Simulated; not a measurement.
# Sc2As2, RPBE: a self-consistent calculation at fixed positions

Program: an electronic-structure code (development build), plane waves with its own PAW datasets. The cell is strained, with displaced atoms. It was generated, and needn't be a real material.

## Input

Lengths are in Å, energies in eV and positions fractional. Keys for the starting density, mixing and convergence are left out.

```yaml
crystal:
  lattice:
    - [-2.774302, 0.022272, 2.796067]
    - [2.755108, -0.01943, 2.776873]
    - [-0.041702, 5.580332, 0.002842]
  atoms:
    - { symbol: Sc, position: [0.029749, 0.990423, 0.985035] }
    - { symbol: Sc, position: [0.528503, 0.506106, 0.509329] }
    - { symbol: As, position: [0.02372, 0.978173, 0.512166] }
    - { symbol: As, position: [0.486198, 0.531837, 0.99759] }
kpoints:
  mp_grid: { grid: [5, 5, 3], shift: [0.0, 0.0, 0.0] }
magnetization:
  spin_polarized: false
scf:
  occupations: { method: fermi_dirac }
  lower_state_search: "off"
hamiltonian:
  pseudopotentials: { kind: paw }
  xc: rpbe
basis:
  ecutwfc: 420
```

## Result

- Free energy: -14009.4420 eV per cell, -3502.3605 eV per atom (its zero depends on the PAW datasets)
- Energy extrapolated to zero smearing: -14009.4346 eV per cell
- Valence electrons: 52
- k-points at the start of the run: 38
- Spin: not polarised

Electrons near each atom are the smooth valence density's integral over a sphere (radii in Å: Sc 1.40, As 1.40). The spheres may overlap, only waves up to 11 Å⁻¹ are summed, and the values aren't ionic charges.

| Atom | Electrons |
|---|---|
| Sc 1 | 9.53 |
| Sc 2 | 9.47 |
| As 3 | 14.25 |
| As 4 | 14.25 |

Long-wave Fourier components of the smooth valence density, as its integral over the cell times exp(-iG·r), in electrons:

| h k l | d, Å | Re | Im |
|---|---|---|---|
| 0 0 1 | 5.580 | 0.02 | 2.61 |
| 1 0 0 | 3.939 | -0.09 | -2.85 |
| 0 1 0 | 3.912 | 0.12 | 4.73 |
| 1 0 1 | 3.235 | -7.79 | -0.92 |
| 0 1 -1 | 3.218 | -7.40 | -0.07 |
| 1 0 -1 | 3.201 | -8.12 | -2.66 |
| 0 1 1 | 3.188 | -7.76 | 1.69 |
| 0 0 2 | 2.790 | 30.7 | -0.76 |
| 1 1 0 | 2.786 | 30.7 | -3.20 |
| 1 -1 0 | 2.764 | 29.7 | -2.23 |
| 1 1 1 | 2.494 | 0.21 | 1.21 |
| 1 -1 1 | 2.492 | 0.20 | 5.99 |
| 1 1 -1 | 2.492 | -0.10 | -2.05 |
| 1 -1 -1 | 2.462 | -0.43 | 2.79 |

This state isn't known to be the ground state.
